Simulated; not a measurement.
# CePd3B, r2SCAN: a self-consistent calculation at fixed positions

Program: an electronic-structure code (development build), plane waves with its own PAW datasets. The cell is strained, with displaced atoms. It was generated, and needn't be a real material.

## Input

Lengths are in Å, energies in eV and positions fractional. Keys for the starting density, mixing and convergence are left out.

```yaml
crystal:
  lattice:
    - [4.185278, -0.143997, -0.051413]
    - [-0.143997, 4.132962, 0.073597]
    - [-0.051413, 0.073597, 4.101813]
  atoms:
    - { symbol: Ce, position: [0.007933, 0.987014, 0.00336] }
    - { symbol: Pd, position: [0.005458, 0.498763, 0.50906] }
    - { symbol: Pd, position: [0.504315, 0.003912, 0.509591] }
    - { symbol: Pd, position: [0.493613, 0.503235, 0.00633] }
    - { symbol: B, position: [0.506305, 0.502489, 0.500864] }
kpoints:
  mp_grid: { grid: [4, 5, 5], shift: [0.0, 0.5, 0.0] }
magnetization:
  spin_polarized: false
scf:
  occupations: { method: gaussian, width: 0.0288 }
  lower_state_search: "off"
hamiltonian:
  pseudopotentials: { kind: paw }
  xc: r2scan
basis:
  ecutwfc: 500
```

## Result

- Free energy: -27704.9086 eV per cell, -5540.9817 eV per atom (its zero depends on the PAW datasets)
- Energy extrapolated to zero smearing: -27704.9069 eV per cell
- Valence electrons: 69
- k-points at the start of the run: 51
- Spin: not polarised

Electrons near each atom are the smooth valence density's integral over a sphere (radii in Å: Ce 1.40, Pd 1.40, B 1.15). The spheres may overlap, only waves up to 11 Å⁻¹ are summed, and the values aren't ionic charges.

| Atom | Electrons |
|---|---|
| Ce 1 | 9.51 |
| Pd 2 | 17.79 |
| Pd 3 | 17.81 |
| Pd 4 | 17.84 |
| B 5 | 3.48 |

Long-wave Fourier components of the smooth valence density, as the integral over the cell of the density times exp(-iG·r), in electrons:

| h k l | d, Å | Re | Im |
|---|---|---|---|
| 1 0 0 | 4.177 | -9.22 | -0.95 |
| 0 1 0 | 4.124 | -9.23 | 0.44 |
| 0 0 1 | 4.099 | -9.16 | 0.96 |
| 1 -1 0 | 3.041 | -5.82 | 0.59 |
| 1 0 -1 | 2.960 | -5.76 | -0.99 |
| 0 1 1 | 2.959 | -5.74 | 1.36 |
| 1 0 1 | 2.893 | -5.82 | -0.32 |
| 0 1 -1 | 2.858 | -5.84 | 0.52 |
| 1 1 0 | 2.839 | -5.81 | 1.16 |
| 1 -1 -1 | 2.493 | 31.5 | 1.38 |
| 1 -1 1 | 2.394 | 29.9 | -1.72 |
| 1 1 1 | 2.343 | 29.1 | -1.89 |
| 1 1 -1 | 2.325 | 28.9 | 1.08 |
| 2 0 0 | 2.088 | 25.9 | -0.56 |

This state isn't known to be the ground state. Spin polarisation was switched off, and a magnetic state may lie much lower.
